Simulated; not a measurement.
# Tl8Sm2, PBE: a self-consistent calculation at fixed positions

Program: an electronic-structure code (development build), plane waves with its own PAW datasets. The cell is a known structure type with other elements put in, then strained and with its atoms displaced. It was generated, and needn't be a real material.

## Input

Lengths are in Å, energies in eV and positions fractional. Keys for the starting density, mixing and convergence are left out.

```yaml
crystal:
  lattice:
    - [0.041212, 5.209307, 0.033696]
    - [6.080531, -2.556872, -0.058438]
    - [-1.541826, 2.533161, -9.093877]
  atoms:
    - { symbol: Tl, position: [0.375121, 0.257714, 0.440829] }
    - { symbol: Tl, position: [0.610694, 0.752057, 0.53797] }
    - { symbol: Tl, position: [0.224708, 0.275913, 0.911761] }
    - { symbol: Tl, position: [0.804007, 0.730794, 0.066098] }
    - { symbol: Tl, position: [0.204545, 0.920086, 0.699866] }
    - { symbol: Tl, position: [0.898468, 0.077275, 0.300511] }
    - { symbol: Tl, position: [0.546231, 0.202701, 0.087941] }
    - { symbol: Tl, position: [0.48133, 0.846017, 0.919242] }
    - { symbol: Sm, position: [0.150862, 0.621945, 0.28939] }
    - { symbol: Sm, position: [0.851341, 0.377419, 0.712549] }
kpoints:
  mp_grid: { grid: [4, 3, 2], shift: [0.0, 0.5, 0.5] }
magnetization:
  spin_polarized: false
scf:
  occupations: { method: fermi_dirac }
  lower_state_search: "off"
hamiltonian:
  pseudopotentials: { kind: paw }
  xc: pbe
basis:
  ecutwfc: 420
```

## Result

- Free energy: -108031.6423 eV per cell, -10803.1642 eV per atom (its zero depends on the PAW datasets)
- Energy extrapolated to zero smearing: -108030.7282 eV per cell
- Valence electrons: 136
- k-points at the start of the run: 12
- Spin: not polarised

Electrons near each atom are the smooth valence density's integral over a sphere (radii in Å: Tl 1.40, Sm 1.40). The spheres may overlap, only waves up to 11 Å⁻¹ are summed, and the values aren't ionic charges.

| Atom | Electrons |
|---|---|
| Tl 1 | 11.34 |
| Tl 2 | 11.36 |
| Tl 3 | 11.40 |
| Tl 4 | 11.38 |
| Tl 5 | 11.43 |
| Tl 6 | 11.38 |
| Tl 7 | 11.47 |
| Tl 8 | 11.47 |
| Sm 9 | 13.62 |
| Sm 10 | 13.63 |

Long-wave Fourier components of the smooth valence density, as its integral over the cell times exp(-iG·r), in electrons:

| h k l | d, Å | Re | Im |
|---|---|---|---|
| 0 0 1 | 9.121 | 4.55 | -0.46 |
| 0 1 0 | 6.020 | 6.00 | -1.25 |
| 0 1 -1 | 5.447 | 2.59 | -1.88 |
| 1 0 0 | 4.736 | -4.09 | -3.07 |
| 0 1 1 | 4.687 | 5.34 | 0.21 |
| 1 -1 1 | 4.663 | 3.83 | -9.12 |
| 0 0 2 | 4.560 | -0.41 | 3.49 |
| 1 0 1 | 4.560 | -2.33 | -1.06 |
| 1 -1 0 | 4.546 | -1.65 | -1.56 |
| 0 1 -2 | 3.957 | -5.15 | 2.46 |
| 1 0 -1 | 3.918 | -6.86 | 6.68 |
| 1 -1 2 | 3.845 | 8.64 | 6.89 |
| 1 -1 -1 | 3.655 | -7.00 | 2.77 |
| 1 0 2 | 3.636 | -10.8 | 5.82 |

This state isn't known to be the ground state.
